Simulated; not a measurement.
# K4Ag2Lu2, PBE: a self-consistent calculation at fixed positions

Program: an electronic-structure code (development build), plane waves with its own PAW datasets. The cell is a known structure type with other elements put in, at an estimated volume. It was generated, and needn't be a real material.

## Input

Lengths are in Å, energies in eV and positions fractional. Keys for the starting density, mixing and convergence are left out.

```yaml
crystal:
  lattice:
    - [5.138654, 4.080407, 0.0]
    - [5.138654, -4.080407, 0.0]
    - [0.0, 0.0, -6.182136]
  atoms:
    - { symbol: K, position: [0.6822, 0.9744, 0.76] }
    - { symbol: K, position: [0.3178, 0.0256, 0.26] }
    - { symbol: K, position: [0.9744, 0.6822, 0.24] }
    - { symbol: K, position: [0.0256, 0.3178, 0.74] }
    - { symbol: Ag, position: [0.5023, 0.5023, 0.0] }
    - { symbol: Ag, position: [0.4977, 0.4977, 0.5] }
    - { symbol: Lu, position: [0.237, 0.763, 0.75] }
    - { symbol: Lu, position: [0.763, 0.237, 0.25] }
kpoints:
  mp_grid: { grid: [3, 3, 3], shift: [0.0, 0.0, 0.5] }
magnetization:
  spin_polarized: false
scf:
  occupations: { method: fermi_dirac }
  lower_state_search: "off"
hamiltonian:
  pseudopotentials: { kind: paw }
  xc: pbe
basis:
  ecutwfc: 420
```

## Result

- Free energy: -50792.0235 eV per cell, -6349.0029 eV per atom (its zero depends on the PAW datasets)
- Energy extrapolated to zero smearing: -50791.9070 eV per cell
- Valence electrons: 124
- k-points at the start of the run: 8
- Spin: not polarised

Electrons near each atom are the smooth valence density's integral over a sphere (radii in Å: K 1.40, Ag 1.40, Lu 1.40). The spheres may overlap, only waves up to 11 Å⁻¹ are summed, and the values aren't ionic charges.

| Atom | Electrons |
|---|---|
| K 1 | 7.89 |
| K 2 | 7.89 |
| K 3 | 7.89 |
| K 4 | 7.89 |
| Ag 5 | 18.13 |
| Ag 6 | 18.13 |
| Lu 7 | 22.91 |
| Lu 8 | 22.91 |

Long-wave Fourier components of the smooth valence density, as its integral over the cell times exp(-iG·r), in electrons:

| h k l | d, Å | Re | Im |
|---|---|---|---|
| 0 1 0 | 6.391 | -22.2 | 0.00 |
| 1 0 0 | 6.391 | -22.2 | 0.00 |
| 1 1 0 | 5.139 | 60.0 | 0.00 |
| 0 1 1 | 4.443 | -30.8 | 1.33 |
| 0 1 -1 | 4.443 | 30.8 | 1.33 |
| 1 0 1 | 4.443 | 30.8 | 1.33 |
| 1 0 -1 | 4.443 | -30.8 | 1.33 |
| 1 -1 0 | 4.080 | -15.2 | 0.00 |
| 1 1 1 | 3.952 | 0.00 | 0.41 |
| 1 1 -1 | 3.952 | 0.00 | 0.41 |
| 1 -1 1 | 3.405 | -15.5 | 0.00 |
| 1 -1 -1 | 3.405 | 15.5 | 0.00 |
| 0 2 0 | 3.196 | -5.58 | 0.00 |
| 2 0 0 | 3.196 | -5.58 | 0.00 |

This state isn't known to be the ground state.
